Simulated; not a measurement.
# IrO6Ba2Sr, r2SCAN +U: a self-consistent calculation at fixed positions

Program: an electronic-structure code (development build), plane waves with its own PAW datasets. The cell is a slab in vacuum. It was generated, and needn't be a real material.

## Input

Lengths are in Å, energies in eV and positions fractional. Keys for the starting density, mixing and convergence are left out.

```yaml
crystal:
  lattice:
    - [6.056809, 0.0, 0.0]
    - [2.985865, -5.301421, 0.0]
    - [0.0, 0.0, 14.780039]
  atoms:
    - { symbol: Ir, position: [0.534876, 0.539924, 0.039] }
    - { symbol: O, position: [0.008841, 0.028824, 0.295841] }
    - { symbol: O, position: [0.828397, 0.391117, 0.109224] }
    - { symbol: O, position: [0.381896, 0.838533, 0.108754] }
    - { symbol: O, position: [0.394465, 0.394715, 0.115383] }
    - { symbol: O, position: [0.013747, 0.576945, 0.301956] }
    - { symbol: O, position: [0.560867, 0.026379, 0.296757] }
    - { symbol: Ba, position: [0.526219, 0.543342, 0.288037] }
    - { symbol: Ba, position: [0.859784, 0.879748, 0.122808] }
    - { symbol: Sr, position: [0.195268, 0.208609, 0.204068] }
kpoints:
  mp_grid: { grid: [4, 4, 1], shift: [0.5, 0.5, 0.0] }
magnetization:
  spin_polarized: false
scf:
  occupations: { method: fermi_dirac }
  lower_state_search: "off"
hamiltonian:
  pseudopotentials: { kind: paw }
  xc: r2scan
  hubbard:
    projectors: all-electron-ortho-atomic
    sites: [{ species: Ir, l: d, u_eff: 2.86 }]
basis:
  ecutwfc: 500
```

## Result

- Free energy: -30837.2876 eV per cell, -3083.7288 eV per atom (its zero depends on the PAW datasets)
- Energy extrapolated to zero smearing: -30837.0860 eV per cell
- Valence electrons: 83
- k-points at the start of the run: 8
- Spin: not polarised

Electrons near each atom are the smooth valence density's integral over a sphere (radii in Å: Ir 1.40, O 0.95, Ba 1.40, Sr 1.40). The spheres may overlap, only waves up to 11 Å⁻¹ are summed, and the values aren't ionic charges.

| Atom | Electrons |
|---|---|
| Ir 1 | 16.43 |
| O 2 | 5.38 |
| O 3 | 5.68 |
| O 4 | 5.66 |
| O 5 | 5.68 |
| O 6 | 5.36 |
| O 7 | 5.38 |
| Ba 8 | 7.27 |
| Ba 9 | 7.29 |
| Sr 10 | 8.24 |

Eigenvalues of the Hubbard occupation matrices (for one spin):

- Ir 1 5d: 0.41 0.41 0.95 0.95 0.96

Long-wave Fourier components of the smooth valence density, as its integral over the cell times exp(-iG·r), in electrons:

| h k l | d, Å | Re | Im |
|---|---|---|---|
| 0 0 1 | 14.780 | 31.5 | -57.6 |
| 0 0 2 | 7.390 | -12.0 | -23.3 |
| 0 1 0 | 5.301 | -12.8 | 0.94 |
| 1 0 0 | 5.277 | -13.2 | 1.13 |
| 1 1 0 | 5.241 | 11.1 | -7.65 |
| 0 1 1 | 4.990 | -15.6 | 3.99 |
| 0 1 -1 | 4.990 | -11.6 | 0.00 |
| 1 0 1 | 4.970 | -15.9 | 4.27 |
| 1 0 -1 | 4.970 | -12.7 | -0.25 |
| 1 1 1 | 4.940 | 9.96 | -8.92 |
| 1 1 -1 | 4.940 | 14.9 | -7.10 |
| 0 0 3 | 4.927 | 9.15 | -8.60 |
| 0 1 2 | 4.308 | -14.6 | 12.9 |
| 0 1 -2 | 4.308 | -11.7 | -0.65 |

This state isn't known to be the ground state.
